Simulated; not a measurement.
# In2Hg2I2Se4, r2SCAN: a self-consistent calculation at fixed positions

Program: an electronic-structure code (development build), plane waves with its own PAW datasets. The cell is a known structure type with other elements put in, at an estimated volume. It was generated, and needn't be a real material.

## Input

Lengths are in Å, energies in eV and positions fractional. Keys for the starting density, mixing and convergence are left out.

```yaml
crystal:
  lattice:
    - [0.0, 4.121325, 0.0]
    - [6.714358, -2.060663, 0.0]
    - [0.153911, 0.0, -10.019972]
  atoms:
    - { symbol: In, position: [0.28679, 0.57358, 0.31286] }
    - { symbol: In, position: [0.71321, 0.42642, 0.68714] }
    - { symbol: Hg, position: [0.0, 0.0, 0.5] }
    - { symbol: Hg, position: [0.0, 0.0, 0.0] }
    - { symbol: I, position: [0.36088, 0.72176, 0.9234] }
    - { symbol: I, position: [0.63912, 0.27824, 0.0766] }
    - { symbol: Se, position: [0.92128, 0.84256, 0.25835] }
    - { symbol: Se, position: [0.07872, 0.15744, 0.74165] }
    - { symbol: Se, position: [0.35803, 0.71606, 0.55798] }
    - { symbol: Se, position: [0.64197, 0.28394, 0.44202] }
kpoints:
  mp_grid: { grid: [5, 3, 2], shift: [0.0, 0.0, 0.5] }
magnetization:
  spin_polarized: false
scf:
  occupations: { method: fermi_dirac }
  lower_state_search: "off"
hamiltonian:
  pseudopotentials: { kind: paw }
  xc: r2scan
basis:
  ecutwfc: 500
```

## Result

- Free energy: -75850.3197 eV per cell, -7585.0320 eV per atom (its zero depends on the PAW datasets)
- Energy extrapolated to zero smearing: -75850.2664 eV per cell
- Valence electrons: 164
- k-points at the start of the run: 15
- Spin: not polarised

Electrons near each atom are the smooth valence density's integral over a sphere (radii in Å: In 1.40, Hg 1.40, I 1.40, Se 1.40). The spheres may overlap, only waves up to 11 Å⁻¹ are summed, and the values aren't ionic charges.

| Atom | Electrons |
|---|---|
| In 1 | 11.24 |
| In 2 | 11.24 |
| Hg 3 | 18.53 |
| Hg 4 | 18.54 |
| I 5 | 15.10 |
| I 6 | 15.10 |
| Se 7 | 14.98 |
| Se 8 | 14.98 |
| Se 9 | 14.98 |
| Se 10 | 14.98 |

Long-wave Fourier components of the smooth valence density, as its integral over the cell times exp(-iG·r), in electrons:

| h k l | d, Å | Re | Im |
|---|---|---|---|
| 0 0 1 | 10.020 | -11.2 | 0.00 |
| 0 1 0 | 6.714 | 20.2 | 0.00 |
| 0 1 1 | 5.617 | 17.1 | 0.00 |
| 0 1 -1 | 5.538 | -1.76 | 0.00 |
| 0 0 2 | 5.010 | 27.8 | 0.00 |
| 0 1 2 | 4.045 | 9.67 | 0.00 |
| 0 1 -2 | 3.986 | 32.7 | 0.00 |
| 1 0 0 | 3.940 | 16.2 | 0.00 |
| 1 -1 0 | 3.940 | 16.2 | 0.00 |
| 1 0 1 | 3.672 | 12.5 | 0.00 |
| 1 -1 -1 | 3.672 | 12.5 | 0.00 |
| 1 0 -1 | 3.661 | -9.80 | 0.00 |
| 1 -1 1 | 3.661 | -9.80 | 0.00 |
| 0 2 0 | 3.357 | -14.3 | 0.00 |

This state isn't known to be the ground state.
